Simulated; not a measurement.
# ClF3, PBE: a self-consistent calculation at fixed positions

Program: an electronic-structure code (development build), plane waves with its own PAW datasets. The system is an isolated atom, molecule or cluster in a periodic box.

## Input

Lengths are in Å, energies in eV and positions fractional. Keys for the starting density, mixing and convergence are left out.

```yaml
crystal:
  lattice:
    - [11.704439, 0.0, 0.0]
    - [0.0, 10.392046, 0.0]
    - [0.0, 0.0, 12.00427]
  atoms:
    - { symbol: Cl, position: [0.482483199, 0.480771186, 0.478476001] }
    - { symbol: F, position: [0.405995792, 0.45726825, 0.395855193] }
    - { symbol: F, position: [0.594004208, 0.54273175, 0.46343722] }
    - { symbol: F, position: [0.434456946, 0.460672697, 0.604144807] }
kpoints:
  mp_grid: { grid: [1, 1, 1], shift: [0.0, 0.0, 0.0] }
magnetization:
  spin_polarized: false
scf:
  occupations: { method: fermi_dirac, width: 0.011 }
  lower_state_search: "off"
hamiltonian:
  pseudopotentials: { kind: paw }
  xc: pbe
basis:
  ecutwfc: 420
```

## Result

- Free energy: -3493.5603 eV per cell, -873.3901 eV per atom (its zero depends on the PAW datasets)
- Energy extrapolated to zero smearing: -3493.5603 eV per cell
- Valence electrons: 28
- k-points at the start of the run: 1
- Spin: not polarised

Electrons near each atom are the smooth valence density's integral over a sphere (radii in Å: Cl 1.28, F 0.96). The spheres may overlap, only waves up to 11 Å⁻¹ are summed, and the values aren't ionic charges.

| Atom | Electrons |
|---|---|
| Cl 1 | 9.85 |
| F 2 | 7.09 |
| F 3 | 6.94 |
| F 4 | 6.78 |

Long-wave Fourier components of the smooth valence density, as its integral over the cell times exp(-iG·r), in electrons:

| h k l | d, Å | Re | Im |
|---|---|---|---|
| 0 0 1 | 12.004 | -24.2 | -2.28 |
| 1 0 0 | 11.704 | -24.3 | -3.48 |
| 0 1 0 | 10.392 | -26.3 | -2.43 |
| 1 0 1 | 8.380 | 21.2 | 3.74 |
| 1 0 -1 | 8.380 | 20.8 | 0.53 |
| 0 1 1 | 7.857 | 23.0 | 3.81 |
| 0 1 -1 | 7.857 | 22.4 | -0.44 |
| 1 1 0 | 7.771 | 20.1 | 5.52 |
| 1 -1 0 | 7.771 | 25.5 | 1.06 |
| 1 1 1 | 6.523 | -17.9 | -4.67 |
| 1 1 -1 | 6.523 | -16.9 | -2.53 |
| 1 -1 1 | 6.523 | -21.9 | -2.35 |
| 1 -1 -1 | 6.523 | -22.1 | 1.48 |
| 0 0 2 | 6.002 | 14.7 | 4.21 |

This state isn't known to be the ground state.
